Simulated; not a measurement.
# Ru4Si4Ce2, PBE: a self-consistent calculation at fixed positions

Program: an electronic-structure code (development build), plane waves with its own PAW datasets. The cell is strained, with displaced atoms. It was generated, and needn't be a real material.

## Input

Lengths are in Å, energies in eV and positions fractional. Keys for the starting density, mixing and convergence are left out.

```yaml
crystal:
  lattice:
    - [-2.107103, 6.363335, 5.059701]
    - [4.249631, 0.0135, -0.002168]
    - [2.134102, 2.100423, -5.021643]
  atoms:
    - { symbol: Ru, position: [0.365829, 0.248958, 0.865756] }
    - { symbol: Ru, position: [0.869828, 0.231733, 0.379247] }
    - { symbol: Ru, position: [0.144059, 0.820561, 0.622681] }
    - { symbol: Ru, position: [0.607805, 0.728719, 0.132078] }
    - { symbol: Si, position: [0.162195, 0.352294, 0.474387] }
    - { symbol: Si, position: [0.697362, 0.386497, 0.928302] }
    - { symbol: Si, position: [0.288961, 0.57025, 0.040343] }
    - { symbol: Si, position: [0.810214, 0.596135, 0.564821] }
    - { symbol: Ce, position: [0.000394, 0.002777, 0.991978] }
    - { symbol: Ce, position: [0.499227, 0.043284, 0.479378] }
kpoints:
  mp_grid: { grid: [3, 5, 4], shift: [0.0, 0.0, 0.0] }
magnetization:
  spin_polarized: false
scf:
  occupations: { method: fermi_dirac }
  lower_state_search: "off"
hamiltonian:
  pseudopotentials: { kind: paw }
  xc: pbe
basis:
  ecutwfc: 420
```

## Result

- Free energy: -39215.6405 eV per cell, -3921.5640 eV per atom (its zero depends on the PAW datasets)
- Energy extrapolated to zero smearing: -39215.4138 eV per cell
- Valence electrons: 104
- k-points at the start of the run: 31
- Spin: not polarised

Electrons near each atom are the smooth valence density's integral over a sphere (radii in Å: Ru 1.40, Si 1.40, Ce 1.40). The spheres may overlap, only waves up to 11 Å⁻¹ are summed, and the values aren't ionic charges.

| Atom | Electrons |
|---|---|
| Ru 1 | 15.36 |
| Ru 2 | 15.34 |
| Ru 3 | 15.57 |
| Ru 4 | 15.15 |
| Si 5 | 4.33 |
| Si 6 | 3.56 |
| Si 7 | 3.84 |
| Si 8 | 3.69 |
| Ce 9 | 9.29 |
| Ce 10 | 9.29 |

Long-wave Fourier components of the smooth valence density, as its integral over the cell times exp(-iG·r), in electrons:

| h k l | d, Å | Re | Im |
|---|---|---|---|
| 1 0 0 | 7.826 | -1.03 | -2.52 |
| 0 0 1 | 5.234 | -1.43 | 0.69 |
| 1 0 -1 | 5.030 | -37.0 | -2.72 |
| 1 -1 -1 | 3.916 | 4.21 | 0.55 |
| 2 0 0 | 3.913 | 5.31 | -0.15 |
| 0 1 0 | 3.913 | 12.0 | -4.01 |
| 1 0 1 | 3.888 | 10.1 | 0.96 |
| 0 1 1 | 3.739 | -3.87 | 5.32 |
| 1 -1 0 | 3.719 | 4.64 | -2.89 |
| 2 0 -1 | 3.647 | 3.66 | 5.16 |
| 1 1 0 | 3.315 | 5.15 | -5.06 |
| 2 -1 -1 | 3.305 | -1.21 | -1.95 |
| 1 1 1 | 3.008 | -23.9 | 1.27 |
| 2 -1 0 | 2.989 | -25.2 | -2.15 |

This state isn't known to be the ground state.
